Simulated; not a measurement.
# F16V7, a composed functional: a self-consistent calculation at fixed positions

Program: an electronic-structure code (development build), plane waves with its own PAW datasets. The cell is a crystal's, with a point defect. It was generated, and needn't be a real material.

## Input

Lengths are in Å, energies in eV and positions fractional. Keys for the starting density, mixing and convergence are left out.

```yaml
crystal:
  lattice:
    - [9.916895, 0.023985, -0.014665]
    - [0.007054, 4.875926, 3.344153]
    - [-0.016931, -4.812763, 3.250375]
  atoms:
    - { symbol: F, position: [0.110126, 0.654867, 0.350869], spin: 0.0 }
    - { symbol: F, position: [0.153467, 0.111584, 0.820979], spin: 0.0 }
    - { symbol: F, position: [0.654542, 0.657184, 0.335749], spin: 0.0 }
    - { symbol: F, position: [0.646181, 0.177647, 0.865073], spin: 0.0 }
    - { symbol: F, position: [0.12399, 0.201994, 0.371054], spin: 0.0 }
    - { symbol: F, position: [0.080805, 0.669461, 0.858152], spin: 0.0 }
    - { symbol: F, position: [0.605328, 0.145968, 0.377864], spin: 0.0 }
    - { symbol: F, position: [0.615161, 0.607748, 0.807626], spin: 0.0 }
    - { symbol: F, position: [0.36326, 0.853367, 0.17631], spin: 0.0 }
    - { symbol: F, position: [0.362183, 0.346183, 0.601803], spin: 0.0 }
    - { symbol: F, position: [0.813912, 0.842006, 0.138122], spin: 0.0 }
    - { symbol: F, position: [0.842909, 0.322475, 0.58905], spin: 0.0 }
    - { symbol: F, position: [0.420093, 0.364663, 0.179506], spin: 0.0 }
    - { symbol: F, position: [0.404368, 0.826577, 0.65593], spin: 0.0 }
    - { symbol: F, position: [0.897585, 0.368223, 0.154862], spin: 0.0 }
    - { symbol: F, position: [0.907174, 0.851565, 0.699081], spin: 0.0 }
    - { symbol: V, position: [0.002848, 0.043713, 0.998181], spin: -2.0 }
    - { symbol: V, position: [0.022167, 0.475472, 0.471442], spin: 2.0 }
    - { symbol: V, position: [0.499835, 0.985811, 0.996599], spin: -2.0 }
    - { symbol: V, position: [0.497857, 0.460672, 0.439083], spin: -2.0 }
    - { symbol: V, position: [0.241303, 0.479609, 0.014027], spin: 2.0 }
    - { symbol: V, position: [0.232138, 0.030097, 0.475317], spin: 2.0 }
    - { symbol: V, position: [0.731205, 0.959818, 0.460876], spin: -2.0 }
kpoints:
  mp_grid: { grid: [2, 3, 4], shift: [0.5, 0.0, 0.5] }
magnetization:
  spin_polarized: true
scf:
  occupations: { method: fermi_dirac, width: 0.017 }
hamiltonian:
  pseudopotentials: { kind: paw }
  xc: { exchange: { rpbe: 0.47, rpw86: 0.53 }, correlation: lyp }
total_charge: 2
basis:
  ecutwfc: 420
```

## Result

- Free energy: -33535.2364 eV per cell, -1458.0538 eV per atom (its zero depends on the PAW datasets)
- Energy extrapolated to zero smearing: -33535.2273 eV per cell
- Valence electrons: 201
- k-points at the start of the run: 12
- Spin: collinear

Electrons near each atom are the smooth valence density's integral over a sphere (radii in Å: F 0.96, V 1.40). The spheres may overlap, only waves up to 11 Å⁻¹ are summed, and the values aren't ionic charges. The spin moments are the program's own, from other spheres that don't overlap.

| Atom | Electrons | Spin moment, μB |
|---|---|---|
| F 1 | 6.78 | 0.02 |
| F 2 | 6.74 | 0.01 |
| F 3 | 6.69 | 0.00 |
| F 4 | 6.59 | 0.01 |
| F 5 | 6.88 | 0.04 |
| F 6 | 6.66 | 0.01 |
| F 7 | 6.75 | -0.04 |
| F 8 | 6.57 | 0.03 |
| F 9 | 6.70 | 0.01 |
| F 10 | 6.71 | 0.00 |
| F 11 | 6.62 | 0.00 |
| F 12 | 6.60 | 0.00 |
| F 13 | 6.90 | -0.02 |
| F 14 | 6.66 | -0.01 |
| F 15 | 6.62 | 0.00 |
| F 16 | 6.68 | -0.02 |
| V 17 | 12.04 | -1.80 |
| V 18 | 12.88 | 1.40 |
| V 19 | 11.72 | -1.92 |
| V 20 | 13.24 | -1.29 |
| V 21 | 11.54 | 2.36 |
| V 22 | 12.51 | 1.78 |
| V 23 | 12.36 | -1.33 |

Long-wave Fourier components of the smooth valence density, as its integral over the cell times exp(-iG·r), in electrons:

| h k l | d, Å | Re | Im |
|---|---|---|---|
| 1 0 0 | 9.917 | -0.96 | -9.79 |
| 0 1 0 | 5.500 | 7.54 | -6.99 |
| 0 0 1 | 5.403 | -14.8 | -11.7 |
| 2 0 0 | 4.958 | 12.4 | -11.0 |
| 0 1 -1 | 4.844 | 15.1 | -0.76 |
| 1 1 0 | 4.811 | -7.20 | 7.93 |
| 1 -1 0 | 4.809 | 5.42 | 9.30 |
| 1 0 -1 | 4.755 | 2.22 | -9.21 |
| 1 0 1 | 4.734 | 2.29 | -0.91 |
| 1 1 -1 | 4.361 | 1.76 | -0.85 |
| 1 -1 1 | 4.344 | 2.88 | 9.91 |
| 2 1 0 | 3.683 | -14.5 | -2.77 |
| 2 -1 0 | 3.682 | -11.2 | 1.00 |
| 2 0 -1 | 3.663 | 7.80 | 2.96 |

A later search on this cell and these settings reached a state 5.0 meV per atom lower, so the state above isn't the ground state.
